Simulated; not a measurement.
# SnNa3Se4, Hartree-Fock: a self-consistent calculation at fixed positions

Program: an electronic-structure code (development build), plane waves with its own PAW datasets. The cell is a known structure type with other elements put in, then strained and with its atoms displaced. It was generated, and needn't be a real material.

## Input

Lengths are in Å, energies in eV and positions fractional. Keys for the starting density, mixing and convergence are left out.

```yaml
crystal:
  lattice:
    - [-3.714121, 3.601172, 3.234729]
    - [3.786479, -3.747278, 3.488349]
    - [3.968628, 4.001784, -3.404347]
  atoms:
    - { symbol: Sn, position: [0.512036, 0.54638, 0.026448] }
    - { symbol: Na, position: [0.002523, 0.036989, 0.975427] }
    - { symbol: Na, position: [0.497722, 0.989527, 0.51736] }
    - { symbol: Na, position: [0.048478, 0.512477, 0.501454] }
    - { symbol: Se, position: [0.590568, 0.587955, 0.677626] }
    - { symbol: Se, position: [0.435774, 0.106229, 0.998592] }
    - { symbol: Se, position: [0.931365, 0.907593, 0.355834] }
    - { symbol: Se, position: [0.085465, 0.46019, 0.009939] }
kpoints:
  mp_grid: { grid: [3, 2, 2], shift: [0, 0, 0] }
magnetization:
  spin_polarized: false
scf:
  occupations: { method: fermi_dirac }
hamiltonian:
  pseudopotentials: { kind: paw }
  xc: hf
basis:
  ecutwfc: 420
```

## Result

The hybrid ran on the mesh above. Its free energy and density were then corrected to a 4×4×3 mesh, by adding the change that a PBE run showed between the two meshes.

- Free energy: -32118.4027 eV per cell, -4014.8003 eV per atom (its zero depends on the PAW datasets)
- Valence electrons: 105
- k-points at the start of the run: 8
- Spin: not polarised

Electrons near each atom are the smooth valence density's integral over a sphere (radii in Å: Sn 1.40, Na 1.40, Se 1.40). The spheres may overlap, only waves up to 11 Å⁻¹ are summed, and the values aren't ionic charges.

| Atom | Electrons |
|---|---|
| Sn 1 | 12.37 |
| Na 2 | 8.67 |
| Na 3 | 8.15 |
| Na 4 | 8.15 |
| Se 5 | 15.07 |
| Se 6 | 15.02 |
| Se 7 | 15.16 |
| Se 8 | 15.15 |

Long-wave Fourier components of the smooth valence density, as its integral over the cell times exp(-iG·r), in electrons:

| h k l | d, Å | Re | Im |
|---|---|---|---|
| 0 0 1 | 5.609 | 16.8 | 1.07 |
| 1 -1 0 | 5.245 | 14.5 | 1.54 |
| 0 1 -1 | 5.145 | -7.38 | -4.59 |
| 0 1 0 | 5.134 | -5.63 | 5.39 |
| 1 0 -1 | 5.014 | -3.88 | 2.79 |
| 1 0 0 | 4.920 | -3.25 | -1.03 |
| 1 -1 -1 | 3.870 | 3.11 | -0.08 |
| 1 -1 1 | 3.792 | 1.94 | 1.37 |
| 1 1 -1 | 3.358 | -17.8 | -1.14 |
| 0 1 -2 | 3.143 | 0.38 | -34.6 |
| 0 1 1 | 3.136 | -4.92 | -28.5 |
| 1 0 -2 | 3.134 | 1.33 | -38.8 |
| 1 0 1 | 3.065 | -5.76 | -28.1 |
| 1 -2 0 | 3.053 | 5.03 | -34.8 |

This state isn't known to be the ground state.
